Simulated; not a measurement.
# Bi4FeS7, PBE: a self-consistent calculation at fixed positions

Program: an electronic-structure code (development build), plane waves with its own PAW datasets. The cell is strained, with displaced atoms. It was generated, and needn't be a real material.

## Input

Lengths are in Å, energies in eV and positions fractional. Keys for the starting density, mixing and convergence are left out.

```yaml
crystal:
  lattice:
    - [-0.093239, 3.984926, -0.113093]
    - [6.313688, -2.1424, 0.041319]
    - [2.910795, 0.257383, -11.4599]
  atoms:
    - { symbol: Bi, position: [0.083783, 0.253879, 0.076246] }
    - { symbol: Bi, position: [0.909626, 0.752992, 0.930103] }
    - { symbol: Bi, position: [0.398085, 0.659747, 0.310005] }
    - { symbol: Bi, position: [0.655411, 0.37991, 0.668071] }
    - { symbol: Fe, position: [0.067653, 0.996625, 0.506445] }
    - { symbol: S, position: [0.944644, 0.956333, 0.305856] }
    - { symbol: S, position: [0.0426, 0.060038, 0.698611] }
    - { symbol: S, position: [0.269383, 0.504502, 0.847773] }
    - { symbol: S, position: [0.734548, 0.484801, 0.133879] }
    - { symbol: S, position: [0.279843, 0.692809, 0.553538] }
    - { symbol: S, position: [0.710692, 0.322234, 0.440323] }
    - { symbol: S, position: [0.517133, 0.055417, 0.998388] }
kpoints:
  mp_grid: { grid: [5, 3, 2], shift: [0.5, 0.5, 0.0] }
magnetization:
  spin_polarized: false
scf:
  occupations: { method: fermi_dirac }
  lower_state_search: "off"
hamiltonian:
  pseudopotentials: { kind: paw }
  xc: pbe
basis:
  ecutwfc: 420
```

## Result

- Free energy: -60381.4136 eV per cell, -5031.7845 eV per atom (its zero depends on the PAW datasets)
- Energy extrapolated to zero smearing: -60381.2914 eV per cell
- Valence electrons: 118
- k-points at the start of the run: 16
- Spin: not polarised

Electrons near each atom are the smooth valence density's integral over a sphere (radii in Å: Bi 1.40, Fe 1.40, S 1.32). The spheres may overlap, only waves up to 11 Å⁻¹ are summed, and the values aren't ionic charges.

| Atom | Electrons |
|---|---|
| Bi 1 | 12.80 |
| Bi 2 | 12.66 |
| Bi 3 | 12.69 |
| Bi 4 | 12.64 |
| Fe 5 | 15.22 |
| S 6 | 5.37 |
| S 7 | 5.28 |
| S 8 | 5.23 |
| S 9 | 5.40 |
| S 10 | 5.22 |
| S 11 | 5.14 |
| S 12 | 5.34 |

Long-wave Fourier components of the smooth valence density, as its integral over the cell times exp(-iG·r), in electrons:

| h k l | d, Å | Re | Im |
|---|---|---|---|
| 0 0 1 | 11.439 | -4.04 | -0.38 |
| 0 1 0 | 6.062 | -0.91 | -0.07 |
| 0 1 1 | 6.016 | -3.10 | -2.85 |
| 0 0 2 | 5.719 | 16.4 | -3.49 |
| 0 1 -1 | 4.875 | -13.4 | -0.76 |
| 0 1 2 | 4.804 | -8.44 | -0.44 |
| 1 -1 0 | 3.848 | 17.4 | -5.75 |
| 0 0 3 | 3.813 | 9.28 | 3.67 |
| 0 1 -2 | 3.721 | 41.0 | -4.18 |
| 1 0 0 | 3.713 | 15.6 | -2.11 |
| 1 0 1 | 3.675 | -2.80 | 7.07 |
| 1 -1 -1 | 3.674 | -18.9 | 5.62 |
| 0 1 3 | 3.668 | -36.4 | 1.21 |
| 1 -1 1 | 3.620 | 15.1 | 5.94 |

This state isn't known to be the ground state.
